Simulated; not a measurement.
# F2S2Tb2, PBE: a self-consistent calculation at fixed positions

Program: an electronic-structure code (development build), plane waves with its own PAW datasets. The cell is a known structure type with other elements put in, then strained and with its atoms displaced. It was generated, and needn't be a real material.

## Input

Lengths are in Å, energies in eV and positions fractional. Keys for the starting density, mixing and convergence are left out.

```yaml
crystal:
  lattice:
    - [3.958708, -0.004627, 0.020818]
    - [-0.004627, 3.961769, -0.021484]
    - [0.036233, -0.037391, 6.769199]
  atoms:
    - { symbol: F, position: [0.780155, 0.237318, 0.944289] }
    - { symbol: F, position: [0.249757, 0.724519, 0.975129] }
    - { symbol: S, position: [0.212375, 0.33706, 0.673347] }
    - { symbol: S, position: [0.745848, 0.796891, 0.329157] }
    - { symbol: Tb, position: [0.248733, 0.271029, 0.221828] }
    - { symbol: Tb, position: [0.781405, 0.835303, 0.726714] }
kpoints:
  mp_grid: { grid: [5, 5, 3], shift: [0.5, 0.0, 0.0] }
magnetization:
  spin_polarized: false
scf:
  occupations: { method: fermi_dirac }
  lower_state_search: "off"
hamiltonian:
  pseudopotentials: { kind: paw }
  xc: pbe
basis:
  ecutwfc: 420
```

## Result

- Free energy: -23307.9237 eV per cell, -3884.6540 eV per atom (its zero depends on the PAW datasets)
- Energy extrapolated to zero smearing: -23307.1155 eV per cell
- Valence electrons: 64
- k-points at the start of the run: 38
- Spin: not polarised

Electrons near each atom are the smooth valence density's integral over a sphere (radii in Å: F 0.96, S 1.32, Tb 1.40). The spheres may overlap, only waves up to 11 Å⁻¹ are summed, and the values aren't ionic charges.

| Atom | Electrons |
|---|---|
| F 1 | 6.72 |
| F 2 | 6.69 |
| S 3 | 5.37 |
| S 4 | 5.37 |
| Tb 5 | 16.67 |
| Tb 6 | 16.87 |

Long-wave Fourier components of the smooth valence density, as its integral over the cell times exp(-iG·r), in electrons:

| h k l | d, Å | Re | Im |
|---|---|---|---|
| 0 0 1 | 6.769 | 8.53 | 3.48 |
| 0 1 0 | 3.962 | 3.90 | -1.43 |
| 1 0 0 | 3.958 | 4.81 | -0.23 |
| 0 1 -1 | 3.435 | 15.5 | -9.50 |
| 1 0 1 | 3.433 | -19.9 | -1.01 |
| 0 1 1 | 3.403 | -18.2 | 1.98 |
| 1 0 -1 | 3.401 | 20.5 | -8.01 |
| 0 0 2 | 3.384 | -17.5 | -2.47 |
| 1 -1 0 | 2.803 | 14.8 | 9.84 |
| 1 1 0 | 2.797 | -13.1 | 10.3 |
| 1 -1 1 | 2.604 | -13.9 | -2.46 |
| 0 1 -2 | 2.587 | -1.77 | 1.64 |
| 1 0 2 | 2.586 | -7.00 | -1.43 |
| 1 1 -1 | 2.585 | 16.2 | -5.98 |

This state isn't known to be the ground state.
